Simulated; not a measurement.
# Pd3Nb, HSE06: a self-consistent calculation at fixed positions

Program: an electronic-structure code (development build), plane waves with its own PAW datasets. The cell is a crystal's, with a point defect. It was generated, and needn't be a real material.

## Input

Lengths are in Å, energies in eV and positions fractional. Keys for the starting density, mixing and convergence are left out.

```yaml
crystal:
  lattice:
    - [0.045241, 3.817152, -0.017634]
    - [3.860744, 0.045241, 0.026685]
    - [1.925886, 1.949109, -3.896477]
  atoms:
    - { symbol: Pd, position: [0.994909, 0.032675, 0.01504], spin: 1.0 }
    - { symbol: Nb, position: [0.744371, 0.212473, 0.590199], spin: -1.0 }
    - { symbol: Pd, position: [0.358145, 0.74739, 0.444972], spin: 1.0 }
    - { symbol: Pd, position: [0.348962, 0.319776, 0.14319], spin: -1.0 }
kpoints:
  mp_grid: { grid: [3, 3, 3], shift: [0, 0, 0] }
magnetization:
  spin_polarized: true
scf:
  occupations: { method: fermi_dirac }
hamiltonian:
  pseudopotentials: { kind: paw }
  xc: hse06
basis:
  ecutwfc: 420
```

## Result

The hybrid ran on the mesh above. Its free energy and density were then corrected to a 5×5×5 mesh, by adding the change that a PBE run showed between the two meshes.

- Free energy: -25475.8338 eV per cell, -6368.9585 eV per atom (its zero depends on the PAW datasets)
- Valence electrons: 67
- k-points at the start of the run: 14
- Spin: collinear
- Total spin moment of the cell: about -0.2 μB

Electrons near each atom are the smooth valence density's integral over a sphere (radii in Å: Pd 1.40, Nb 1.40). The spheres may overlap, only waves up to 11 Å⁻¹ are summed, and the values aren't ionic charges. The spin moments are the program's own, from other spheres that don't overlap.

| Atom | Electrons | Spin moment, μB |
|---|---|---|
| Pd 1 | 18.13 | -0.01 |
| Nb 2 | 11.61 | -0.10 |
| Pd 3 | 18.21 | -0.03 |
| Pd 4 | 18.51 | -0.01 |

Long-wave Fourier components of the smooth valence density, as its integral over the cell times exp(-iG·r), in electrons:

| h k l | d, Å | Re | Im |
|---|---|---|---|
| 0 0 1 | 3.901 | 2.11 | -12.2 |
| 0 1 0 | 3.479 | 8.75 | -8.99 |
| 1 0 1 | 3.441 | 0.38 | 4.10 |
| 0 1 1 | 3.440 | 6.83 | -11.5 |
| 1 0 0 | 3.415 | -2.95 | -12.3 |
| 1 1 1 | 2.746 | -1.55 | 12.3 |
| 1 -1 0 | 2.682 | 6.81 | 8.55 |
| 1 1 0 | 2.249 | 15.5 | 1.88 |
| 1 1 2 | 2.242 | 28.0 | -3.82 |
| 1 -1 1 | 2.227 | 23.8 | -12.5 |
| 1 -1 -1 | 2.193 | 22.5 | 2.55 |
| 0 1 -1 | 2.171 | 6.22 | -13.2 |
| 1 0 2 | 2.159 | 6.56 | -1.33 |
| 0 1 2 | 2.143 | -7.42 | 5.60 |

This state isn't known to be the ground state.
